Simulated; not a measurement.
# Pt2Li4, a composed functional: a self-consistent calculation at fixed positions

Program: an electronic-structure code (development build), plane waves with its own PAW datasets. The cell is a known structure type with other elements put in, at an estimated volume, with no exact symmetry. It was generated, and needn't be a real material.

## Input

Lengths are in Å, energies in eV and positions fractional. Keys for the starting density, mixing and convergence are left out.

```yaml
crystal:
  lattice:
    - [2.10549943, 3.72362473, 0.01236778]
    - [-2.16598911, 3.76762668, 2.65776828]
    - [2.21008509, -3.77492915, 2.70240078]
  atoms:
    - { symbol: Pt, position: [0.994142, 0.000297, 0.985127] }
    - { symbol: Pt, position: [0.021798, 0.503372, 0.487976] }
    - { symbol: Li, position: [0.310838, 0.345145, 0.011914] }
    - { symbol: Li, position: [0.323142, 0.92728, 0.537122] }
    - { symbol: Li, position: [0.670889, 0.148938, 0.386751] }
    - { symbol: Li, position: [0.613398, 0.627272, 0.872709] }
kpoints:
  mp_grid: { grid: [3, 3, 3], shift: [0, 0, 0] }
magnetization:
  spin_polarized: false
scf:
  occupations: { method: fermi_dirac }
hamiltonian:
  pseudopotentials: { kind: paw }
  xc:
    exchange: hjs_pbesol
    correlation: pbesol
    exx: { coeff: 0.267, omega: 0.199 }
basis:
  ecutwfc: 420
```

## Result

The hybrid ran on the mesh above. Its free energy and density were then corrected to a 5×4×4 mesh, by adding the change that a PBEsol run showed between the two meshes.

- Free energy: -25665.8976 eV per cell, -4277.6496 eV per atom (its zero depends on the PAW datasets)
- Valence electrons: 48
- k-points at the start of the run: 14
- Spin: not polarised

Electrons near each atom are the smooth valence density's integral over a sphere (radii in Å: Pt 1.40, Li 1.40). The spheres may overlap, only waves up to 11 Å⁻¹ are summed, and the values aren't ionic charges.

| Atom | Electrons |
|---|---|
| Pt 1 | 17.03 |
| Pt 2 | 17.02 |
| Li 3 | 2.88 |
| Li 4 | 2.84 |
| Li 5 | 2.92 |
| Li 6 | 2.88 |

Long-wave Fourier components of the smooth valence density, as its integral over the cell times exp(-iG·r), in electrons:

| h k l | d, Å | Re | Im |
|---|---|---|---|
| 0 0 1 | 4.397 | -0.10 | 0.76 |
| 0 1 0 | 4.333 | 0.52 | -0.83 |
| 0 1 -1 | 3.760 | 23.5 | -1.40 |
| 1 1 -1 | 3.747 | 20.5 | -2.46 |
| 1 0 0 | 3.690 | 21.3 | -1.92 |
| 1 1 0 | 3.353 | -0.01 | 1.79 |
| 1 0 -1 | 3.333 | -0.43 | 1.96 |
| 0 1 1 | 2.680 | 13.2 | 0.04 |
| 1 1 -2 | 2.524 | -0.16 | 0.55 |
| 1 2 -1 | 2.508 | 1.10 | 3.99 |
| 1 0 1 | 2.497 | 0.17 | 0.75 |
| 1 -1 0 | 2.466 | 0.37 | 1.11 |
| 0 1 -2 | 2.284 | 0.28 | -0.38 |
| 0 2 -1 | 2.257 | -1.14 | -0.12 |

This state isn't known to be the ground state.
